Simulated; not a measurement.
# Er4Pt4, PBE: a self-consistent calculation at fixed positions

Program: an electronic-structure code (development build), plane waves with its own PAW datasets. The cell is a known structure type with other elements put in, then strained and with its atoms displaced. It was generated, and needn't be a real material.

## Input

Lengths are in Å, energies in eV and positions fractional. Keys for the starting density, mixing and convergence are left out.

```yaml
crystal:
  lattice:
    - [7.407429, 0.01503, -0.020111]
    - [0.008859, 4.372864, 0.004846]
    - [-0.015566, 0.006363, 5.6214]
  atoms:
    - { symbol: Er, position: [0.175532, 0.234641, 0.143061] }
    - { symbol: Er, position: [0.320218, 0.729097, 0.65004] }
    - { symbol: Er, position: [0.675357, 0.241811, 0.374726] }
    - { symbol: Er, position: [0.815971, 0.744415, 0.86244] }
    - { symbol: Pt, position: [0.044352, 0.252714, 0.629423] }
    - { symbol: Pt, position: [0.47606, 0.751144, 0.118548] }
    - { symbol: Pt, position: [0.539663, 0.260323, 0.882763] }
    - { symbol: Pt, position: [0.976891, 0.751825, 0.389754] }
kpoints:
  mp_grid: { grid: [3, 4, 3], shift: [0.0, 0.0, 0.5] }
magnetization:
  spin_polarized: false
scf:
  occupations: { method: fermi_dirac }
  lower_state_search: "off"
hamiltonian:
  pseudopotentials: { kind: paw }
  xc: pbe
basis:
  ecutwfc: 420
```

## Result

- Free energy: -98444.4885 eV per cell, -12305.5611 eV per atom (its zero depends on the PAW datasets)
- Energy extrapolated to zero smearing: -98443.3257 eV per cell
- Valence electrons: 160
- k-points at the start of the run: 19
- Spin: not polarised

Electrons near each atom are the smooth valence density's integral over a sphere (radii in Å: Er 1.40, Pt 1.40). The spheres may overlap, only waves up to 11 Å⁻¹ are summed, and the values aren't ionic charges.

| Atom | Electrons |
|---|---|
| Er 1 | 20.01 |
| Er 2 | 20.04 |
| Er 3 | 20.00 |
| Er 4 | 20.02 |
| Pt 5 | 17.11 |
| Pt 6 | 17.12 |
| Pt 7 | 17.13 |
| Pt 8 | 17.10 |

Long-wave Fourier components of the smooth valence density, as its integral over the cell times exp(-iG·r), in electrons:

| h k l | d, Å | Re | Im |
|---|---|---|---|
| 1 0 0 | 7.407 | -0.62 | -0.34 |
| 0 0 1 | 5.621 | -0.12 | 2.79 |
| 1 0 -1 | 4.490 | -20.9 | 1.16 |
| 1 0 1 | 4.466 | -21.3 | 1.03 |
| 0 1 0 | 4.373 | -1.22 | -0.02 |
| 1 1 0 | 3.772 | 1.12 | 0.40 |
| 1 -1 0 | 3.759 | 2.25 | 0.84 |
| 2 0 0 | 3.704 | 5.90 | -7.15 |
| 0 1 1 | 3.455 | -14.1 | -3.39 |
| 0 1 -1 | 3.448 | 15.6 | 6.06 |
| 1 1 -1 | 3.134 | -25.9 | -6.91 |
| 1 -1 -1 | 3.131 | 29.9 | 0.10 |
| 1 1 1 | 3.131 | -28.5 | -3.94 |
| 1 -1 1 | 3.118 | 26.5 | -0.58 |

This state isn't known to be the ground state.
